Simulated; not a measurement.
# O2Na5NiS, r2SCAN: a self-consistent calculation at fixed positions

Program: an electronic-structure code (development build), plane waves with its own PAW datasets. The cell is a known structure type with other elements put in, at an estimated volume. It was generated, and needn't be a real material.

## Input

Lengths are in Å, energies in eV and positions fractional. Keys for the starting density, mixing and convergence are left out.

```yaml
crystal:
  lattice:
    - [4.563367, 0.0, 0.0]
    - [0.0, 4.563367, 0.0]
    - [0.0, 0.0, 8.215966]
  atoms:
    - { symbol: O, position: [0.0, 0.0, 0.2198] }
    - { symbol: O, position: [0.0, 0.0, 0.7802] }
    - { symbol: Na, position: [0.5, 0.0, 0.2622] }
    - { symbol: Na, position: [0.0, 0.5, 0.2622] }
    - { symbol: Na, position: [0.5, 0.0, 0.7378] }
    - { symbol: Na, position: [0.0, 0.5, 0.7378] }
    - { symbol: Ni, position: [0.0, 0.0, 0.0] }
    - { symbol: Na, position: [0.0, 0.0, 0.5] }
    - { symbol: S, position: [0.5, 0.5, 0.5] }
kpoints:
  mp_grid: { grid: [4, 4, 3], shift: [0.5, 0.5, 0.5] }
magnetization:
  spin_polarized: false
scf:
  occupations: { method: fermi_dirac }
  lower_state_search: "off"
hamiltonian:
  pseudopotentials: { kind: paw }
  xc: r2scan
basis:
  ecutwfc: 500
```

## Result

- Free energy: -15336.8017 eV per cell, -1704.0891 eV per atom (its zero depends on the PAW datasets)
- Energy extrapolated to zero smearing: -15336.6892 eV per cell
- Valence electrons: 81
- k-points at the start of the run: 6
- Spin: not polarised

Electrons near each atom are the smooth valence density's integral over a sphere (radii in Å: O 0.95, Na 1.40, Ni 1.38, S 1.32). The spheres may overlap, only waves up to 11 Å⁻¹ are summed, and the values aren't ionic charges.

| Atom | Electrons |
|---|---|
| O 1 | 5.68 |
| O 2 | 5.68 |
| Na 3 | 8.37 |
| Na 4 | 8.37 |
| Na 5 | 8.37 |
| Na 6 | 8.37 |
| Ni 7 | 18.06 |
| Na 8 | 8.34 |
| S 9 | 5.28 |

Long-wave Fourier components of the smooth valence density, as its integral over the cell times exp(-iG·r), in electrons:

| h k l | d, Å | Re | Im |
|---|---|---|---|
| 0 0 1 | 8.216 | 2.86 | 0.00 |
| 0 1 0 | 4.563 | 30.0 | 0.00 |
| 1 0 0 | 4.563 | 30.0 | 0.00 |
| 0 0 2 | 4.108 | -12.4 | 0.00 |
| 0 1 1 | 3.989 | 13.8 | 0.00 |
| 0 1 -1 | 3.989 | 13.8 | 0.00 |
| 1 0 1 | 3.989 | 13.8 | 0.00 |
| 1 0 -1 | 3.989 | 13.8 | 0.00 |
| 1 1 0 | 3.227 | 5.97 | 0.00 |
| 1 -1 0 | 3.227 | 5.97 | 0.00 |
| 0 1 2 | 3.053 | 8.94 | 0.00 |
| 0 1 -2 | 3.053 | 8.94 | 0.00 |
| 1 0 2 | 3.053 | 8.94 | 0.00 |
| 1 0 -2 | 3.053 | 8.94 | 0.00 |

This state isn't known to be the ground state.
